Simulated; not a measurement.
# Sn4Ag8Ga15Nb5, a composed functional: a self-consistent calculation at fixed positions

Program: an electronic-structure code (development build), plane waves with its own PAW datasets. The cell is a stack of two films. It was generated, and needn't be a real material.

## Input

Lengths are in Å, energies in eV and positions fractional. Keys for the starting density, mixing and convergence are left out.

```yaml
crystal:
  lattice:
    - [5.373272, -0.082054, 0.134617]
    - [-1.828166, -4.82545, 0.035869]
    - [0.570208, -0.380726, 23.483472]
  atoms:
    - { symbol: Sn, position: [0.261555, 0.349941, 0.053135] }
    - { symbol: Sn, position: [0.840986, 0.763314, 0.264056] }
    - { symbol: Sn, position: [0.061327, 0.567795, 0.160529] }
    - { symbol: Sn, position: [0.6316, 0.977565, 0.374007] }
    - { symbol: Ag, position: [0.935741, 0.020639, 0.13984] }
    - { symbol: Ag, position: [0.497351, 0.449056, 0.355871] }
    - { symbol: Ag, position: [0.809581, 0.484109, 0.035273] }
    - { symbol: Ag, position: [0.377307, 0.875959, 0.248787] }
    - { symbol: Ag, position: [0.397287, 0.887643, 0.073806] }
    - { symbol: Ag, position: [0.978558, 0.322244, 0.28274] }
    - { symbol: Ag, position: [0.532283, 0.451699, 0.178217] }
    - { symbol: Ag, position: [0.09405, 0.834669, 0.393134] }
    - { symbol: Ga, position: [0.157138, 0.042778, 0.478687] }
    - { symbol: Ga, position: [0.675958, 0.539475, 0.586114] }
    - { symbol: Ga, position: [0.147458, 0.055164, 0.691952] }
    - { symbol: Ga, position: [0.661423, 0.536964, 0.800076] }
    - { symbol: Ga, position: [0.171595, 0.046966, 0.906057] }
    - { symbol: Ga, position: [0.676331, 0.049364, 0.533363] }
    - { symbol: Ga, position: [0.160309, 0.551857, 0.638592] }
    - { symbol: Ga, position: [0.678343, 0.044968, 0.745014] }
    - { symbol: Ga, position: [0.158756, 0.547348, 0.852487] }
    - { symbol: Ga, position: [0.659208, 0.042139, 0.959846] }
    - { symbol: Ga, position: [0.156084, 0.530476, 0.533626] }
    - { symbol: Ga, position: [0.660136, 0.03453, 0.638804] }
    - { symbol: Ga, position: [0.167012, 0.539939, 0.745356] }
    - { symbol: Ga, position: [0.66918, 0.043569, 0.851599] }
    - { symbol: Ga, position: [0.166253, 0.540514, 0.959181] }
    - { symbol: Nb, position: [0.659581, 0.537355, 0.477763] }
    - { symbol: Nb, position: [0.154883, 0.033427, 0.584095] }
    - { symbol: Nb, position: [0.66895, 0.540817, 0.692078] }
    - { symbol: Nb, position: [0.147955, 0.03342, 0.801874] }
    - { symbol: Nb, position: [0.665185, 0.539757, 0.90533] }
kpoints:
  mp_grid: { grid: [4, 4, 1], shift: [0.0, 0.5, 0.5] }
magnetization:
  spin_polarized: false
scf:
  occupations: { method: fermi_dirac }
  lower_state_search: "off"
hamiltonian:
  pseudopotentials: { kind: paw }
  xc: { exchange: { rpbe: 0.51, slater: 0.49 }, correlation: lyp }
basis:
  ecutwfc: 420
```

## Result

- Free energy: -162070.2874 eV per cell, -5064.6965 eV per atom (its zero depends on the PAW datasets)
- Energy extrapolated to zero smearing: -162070.0488 eV per cell
- Valence electrons: 468
- k-points at the start of the run: 8
- Spin: not polarised

Electrons near each atom are the smooth valence density's integral over a sphere (radii in Å: Sn 1.40, Ag 1.40, Ga 1.40, Nb 1.40). The spheres may overlap, only waves up to 11 Å⁻¹ are summed, and the values aren't ionic charges.

| Atom | Electrons |
|---|---|
| Sn 1 | 12.41 |
| Sn 2 | 12.39 |
| Sn 3 | 12.42 |
| Sn 4 | 12.28 |
| Ag 5 | 18.08 |
| Ag 6 | 18.07 |
| Ag 7 | 18.08 |
| Ag 8 | 18.02 |
| Ag 9 | 18.08 |
| Ag 10 | 18.05 |
| Ag 11 | 18.02 |
| Ag 12 | 18.17 |
| Ga 13 | 12.26 |
| Ga 14 | 12.26 |
| Ga 15 | 12.23 |
| Ga 16 | 12.27 |
| Ga 17 | 12.08 |
| Ga 18 | 12.13 |
| Ga 19 | 12.24 |
| Ga 20 | 12.23 |
| Ga 21 | 12.22 |
| Ga 22 | 11.98 |
| Ga 23 | 12.13 |
| Ga 24 | 12.24 |
| Ga 25 | 12.22 |
| Ga 26 | 12.24 |
| Ga 27 | 12.22 |
| Nb 28 | 11.16 |
| Nb 29 | 11.39 |
| Nb 30 | 11.37 |
| Nb 31 | 11.38 |
| Nb 32 | 11.25 |

Long-wave Fourier components of the smooth valence density, as its integral over the cell times exp(-iG·r), in electrons:

| h k l | d, Å | Re | Im |
|---|---|---|---|
| 0 0 1 | 23.452 | 5.32 | 2.74 |
| 0 0 2 | 11.726 | -16.1 | -10.8 |
| 0 0 3 | 7.817 | -1.34 | 7.60 |
| 0 0 4 | 5.863 | -11.5 | -16.1 |
| 1 0 0 | 5.048 | 7.36 | 0.98 |
| 1 0 1 | 4.994 | -3.15 | -1.18 |
| 1 0 -1 | 4.877 | 2.07 | -4.83 |
| 0 1 0 | 4.851 | -9.87 | 13.9 |
| 0 1 1 | 4.781 | -2.28 | -4.27 |
| 1 0 2 | 4.736 | -5.12 | -13.1 |
| 0 1 -1 | 4.720 | -28.6 | -11.2 |
| 0 0 5 | 4.691 | -4.49 | 5.17 |
| 1 0 -2 | 4.542 | 0.10 | 0.29 |
| 0 1 2 | 4.535 | -5.14 | 1.90 |

This state isn't known to be the ground state.
